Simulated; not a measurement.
# Mn2C2O6, r2SCAN: a self-consistent calculation at fixed positions

Program: an electronic-structure code (development build), plane waves with its own PAW datasets. The cell is strained, with displaced atoms. It was generated, and needn't be a real material.

## Input

Lengths are in Å, energies in eV and positions fractional. Keys for the starting density, mixing and convergence are left out.

```yaml
crystal:
  lattice:
    - [4.795174, 0.057254, 0.011524]
    - [-2.348004, 4.178512, 0.006668]
    - [-0.020467, -2.789077, 5.307333]
  atoms:
    - { symbol: Mn, position: [0.970408, 0.011374, 0.017526], spin: 4.5 }
    - { symbol: Mn, position: [0.529938, 0.988799, 0.519348], spin: 4.5 }
    - { symbol: C, position: [0.24316, 0.493012, 0.766934] }
    - { symbol: C, position: [0.748474, 0.50321, 0.244745] }
    - { symbol: O, position: [0.501887, 0.530434, 0.769945] }
    - { symbol: O, position: [0.249633, 0.756146, 0.744998] }
    - { symbol: O, position: [0.961508, 0.243178, 0.750133] }
    - { symbol: O, position: [0.454054, 0.460622, 0.24063] }
    - { symbol: O, position: [0.747157, 0.230692, 0.239698] }
    - { symbol: O, position: [0.000539, 0.759511, 0.236365] }
kpoints:
  mp_grid: { grid: [5, 5, 4], shift: [0.0, 0.0, 0.0] }
magnetization:
  spin_polarized: true
scf:
  occupations: { method: gaussian, width: 0.1668 }
hamiltonian:
  pseudopotentials: { kind: paw }
  xc: r2scan
basis:
  ecutwfc: 500
```

## Result

- Free energy: -11722.9070 eV per cell, -1172.2907 eV per atom (its zero depends on the PAW datasets)
- Energy extrapolated to zero smearing: -11722.9070 eV per cell
- Valence electrons: 74
- k-points at the start of the run: 51
- Spin: collinear
- Total spin moment of the cell: about 0.0 μB

Electrons near each atom are the smooth valence density's integral over a sphere (radii in Å: Mn 1.40, C 1.06, O 0.95). The spheres may overlap, only waves up to 11 Å⁻¹ are summed, and the values aren't ionic charges. The spin moments are the program's own, from other spheres that don't overlap.

| Atom | Electrons | Spin moment, μB |
|---|---|---|
| Mn 1 | 14.08 | 4.07 |
| Mn 2 | 13.94 | -4.03 |
| C 3 | 6.49 | 0.00 |
| C 4 | 5.87 | 0.01 |
| O 5 | 6.19 | 0.00 |
| O 6 | 5.99 | -0.01 |
| O 7 | 6.06 | -0.01 |
| O 8 | 5.95 | 0.00 |
| O 9 | 6.02 | 0.02 |
| O 10 | 6.00 | 0.01 |

Long-wave Fourier components of the smooth valence density, as its integral over the cell times exp(-iG·r), in electrons:

| h k l | d, Å | Re | Im |
|---|---|---|---|
| 0 0 1 | 5.316 | 2.15 | 0.15 |
| 1 0 0 | 4.076 | 0.09 | 4.18 |
| 0 1 -1 | 4.061 | 1.15 | -1.31 |
| 1 -1 0 | 3.991 | -0.75 | 7.37 |
| 0 1 0 | 3.729 | 9.54 | -0.29 |
| 1 0 -1 | 3.711 | 9.71 | 2.88 |
| 1 -1 1 | 3.664 | 8.08 | -4.16 |
| 1 0 1 | 2.904 | 29.5 | -2.17 |
| 0 1 -2 | 2.885 | 30.3 | 5.87 |
| 1 -1 -1 | 2.864 | 32.2 | 3.42 |
| 0 0 2 | 2.658 | -9.35 | -5.12 |
| 0 1 1 | 2.549 | -2.62 | -1.67 |
| 1 0 -2 | 2.533 | -1.41 | 4.54 |
| 1 -1 2 | 2.524 | 0.59 | 4.99 |

This state isn't known to be the ground state.
